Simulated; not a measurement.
# Si2Al3Dy2, PBE: a self-consistent calculation at fixed positions

Program: an electronic-structure code (development build), plane waves with its own PAW datasets. The cell is strained, with displaced atoms. It was generated, and needn't be a real material.

## Input

Lengths are in Å, energies in eV and positions fractional. Keys for the starting density, mixing and convergence are left out.

```yaml
crystal:
  lattice:
    - [-0.13387, 3.975453, 0.008014]
    - [5.142918, -2.156146, 0.131139]
    - [1.08079, -0.054437, -6.568214]
  atoms:
    - { symbol: Si, position: [0.086741, 0.165185, 0.360865] }
    - { symbol: Si, position: [0.907523, 0.81176, 0.646976] }
    - { symbol: Al, position: [0.331185, 0.621468, 0.863187] }
    - { symbol: Al, position: [0.699568, 0.384978, 0.135561] }
    - { symbol: Dy, position: [0.626275, 0.242937, 0.674086] }
    - { symbol: Dy, position: [0.366264, 0.744935, 0.329628] }
    - { symbol: Al, position: [0.996641, 0.001003, 0.005111] }
kpoints:
  mp_grid: { grid: [5, 4, 3], shift: [0.0, 0.0, 0.0] }
magnetization:
  spin_polarized: false
scf:
  occupations: { method: fermi_dirac }
  lower_state_search: "off"
hamiltonian:
  pseudopotentials: { kind: paw }
  xc: pbe
basis:
  ecutwfc: 420
```

## Result

- Free energy: -24091.0703 eV per cell, -3441.5815 eV per atom (its zero depends on the PAW datasets)
- Energy extrapolated to zero smearing: -24090.3170 eV per cell
- Valence electrons: 57
- k-points at the start of the run: 31
- Spin: not polarised

Electrons near each atom are the smooth valence density's integral over a sphere (radii in Å: Si 1.40, Al 1.40, Dy 1.40). The spheres may overlap, only waves up to 11 Å⁻¹ are summed, and the values aren't ionic charges.

| Atom | Electrons |
|---|---|
| Si 1 | 3.51 |
| Si 2 | 3.54 |
| Al 3 | 2.14 |
| Al 4 | 2.08 |
| Dy 5 | 18.02 |
| Dy 6 | 18.02 |
| Al 7 | 2.07 |

Long-wave Fourier components of the smooth valence density, as its integral over the cell times exp(-iG·r), in electrons:

| h k l | d, Å | Re | Im |
|---|---|---|---|
| 0 0 1 | 6.595 | -15.6 | 0.23 |
| 0 1 0 | 5.022 | 1.69 | 0.22 |
| 0 1 1 | 4.285 | 21.8 | 0.51 |
| 1 -1 0 | 3.776 | -17.9 | 0.23 |
| 0 1 -1 | 3.758 | -23.2 | -1.10 |
| 1 0 0 | 3.611 | -16.5 | -0.31 |
| 1 -1 -1 | 3.361 | -8.25 | 0.09 |
| 0 0 2 | 3.297 | -15.2 | 0.34 |
| 1 0 1 | 3.226 | -9.83 | -0.16 |
| 1 -1 1 | 3.199 | 24.1 | -0.53 |
| 1 0 -1 | 3.112 | 24.2 | 1.03 |
| 0 1 2 | 2.946 | -19.2 | -0.30 |
| 1 -2 0 | 2.646 | 15.9 | -0.81 |
| 0 1 -2 | 2.599 | 17.8 | 0.97 |

This state isn't known to be the ground state.
